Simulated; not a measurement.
# HoB6Fe6, r2SCAN: a self-consistent calculation at fixed positions

Program: an electronic-structure code (development build), plane waves with its own PAW datasets. The cell is a known structure type with other elements put in, then strained and with its atoms displaced. It was generated, and needn't be a real material.

## Input

Lengths are in Å, energies in eV and positions fractional. Keys for the starting density, mixing and convergence are left out.

```yaml
crystal:
  lattice:
    - [2.270686, 3.963284, 0.02423]
    - [-2.225762, 3.937347, 0.00815]
    - [0.025803, 0.029997, 7.213375]
  atoms:
    - { symbol: Ho, position: [0.983119, 0.019266, 0.986995] }
    - { symbol: B, position: [0.363787, 0.324704, 0.519099] }
    - { symbol: B, position: [0.699784, 0.663198, 0.510269] }
    - { symbol: B, position: [0.344546, 0.334387, 0.986427] }
    - { symbol: B, position: [0.683988, 0.661851, 0.005834] }
    - { symbol: B, position: [0.99025, 0.984087, 0.319663] }
    - { symbol: B, position: [0.001709, 0.002363, 0.631587] }
    - { symbol: Fe, position: [0.510951, 0.493555, 0.281875] }
    - { symbol: Fe, position: [0.5142, 0.989464, 0.252004] }
    - { symbol: Fe, position: [0.991175, 0.527512, 0.230282] }
    - { symbol: Fe, position: [0.991769, 0.504506, 0.731149] }
    - { symbol: Fe, position: [0.478763, 0.97052, 0.760063] }
    - { symbol: Fe, position: [0.489082, 0.519205, 0.737956] }
kpoints:
  mp_grid: { grid: [5, 5, 3], shift: [0.0, 0.5, 0.0] }
magnetization:
  spin_polarized: false
scf:
  occupations: { method: fermi_dirac }
  lower_state_search: standard
hamiltonian:
  pseudopotentials: { kind: paw }
  xc: r2scan
basis:
  ecutwfc: 500
```

## Result

- Free energy: -39175.0764 eV per cell, -3013.4674 eV per atom (its zero depends on the PAW datasets)
- Energy extrapolated to zero smearing: -39174.6983 eV per cell
- Valence electrons: 135
- k-points at the start of the run: 38
- Spin: not polarised

Electrons near each atom are the smooth valence density's integral over a sphere (radii in Å: Ho 1.40, B 1.15, Fe 1.40). The spheres may overlap, only waves up to 11 Å⁻¹ are summed, and the values aren't ionic charges.

| Atom | Electrons |
|---|---|
| Ho 1 | 19.35 |
| B 2 | 2.75 |
| B 3 | 2.82 |
| B 4 | 2.78 |
| B 5 | 2.90 |
| B 6 | 2.72 |
| B 7 | 2.49 |
| Fe 8 | 16.51 |
| Fe 9 | 16.62 |
| Fe 10 | 16.69 |
| Fe 11 | 16.79 |
| Fe 12 | 16.92 |
| Fe 13 | 16.91 |

Long-wave Fourier components of the smooth valence density, as its integral over the cell times exp(-iG·r), in electrons:

| h k l | d, Å | Re | Im |
|---|---|---|---|
| 0 0 1 | 7.213 | 13.0 | 1.96 |
| 1 1 0 | 3.950 | -9.50 | -3.15 |
| 1 0 0 | 3.927 | -9.89 | 3.17 |
| 0 1 0 | 3.889 | -10.2 | 5.06 |
| 0 0 2 | 3.607 | -53.0 | 0.48 |
| 1 1 1 | 3.477 | 15.2 | 1.12 |
| 1 0 1 | 3.464 | 20.5 | 1.73 |
| 1 1 -1 | 3.453 | 2.76 | -1.83 |
| 1 0 -1 | 3.434 | 11.0 | 0.62 |
| 0 1 -1 | 3.426 | 17.8 | -1.64 |
| 0 1 1 | 3.420 | 15.6 | -1.27 |
| 1 1 2 | 2.674 | 30.8 | 11.0 |
| 1 0 2 | 2.670 | 30.0 | -6.49 |
| 1 1 -2 | 2.653 | 29.6 | -5.28 |

This state isn't known to be the ground state.
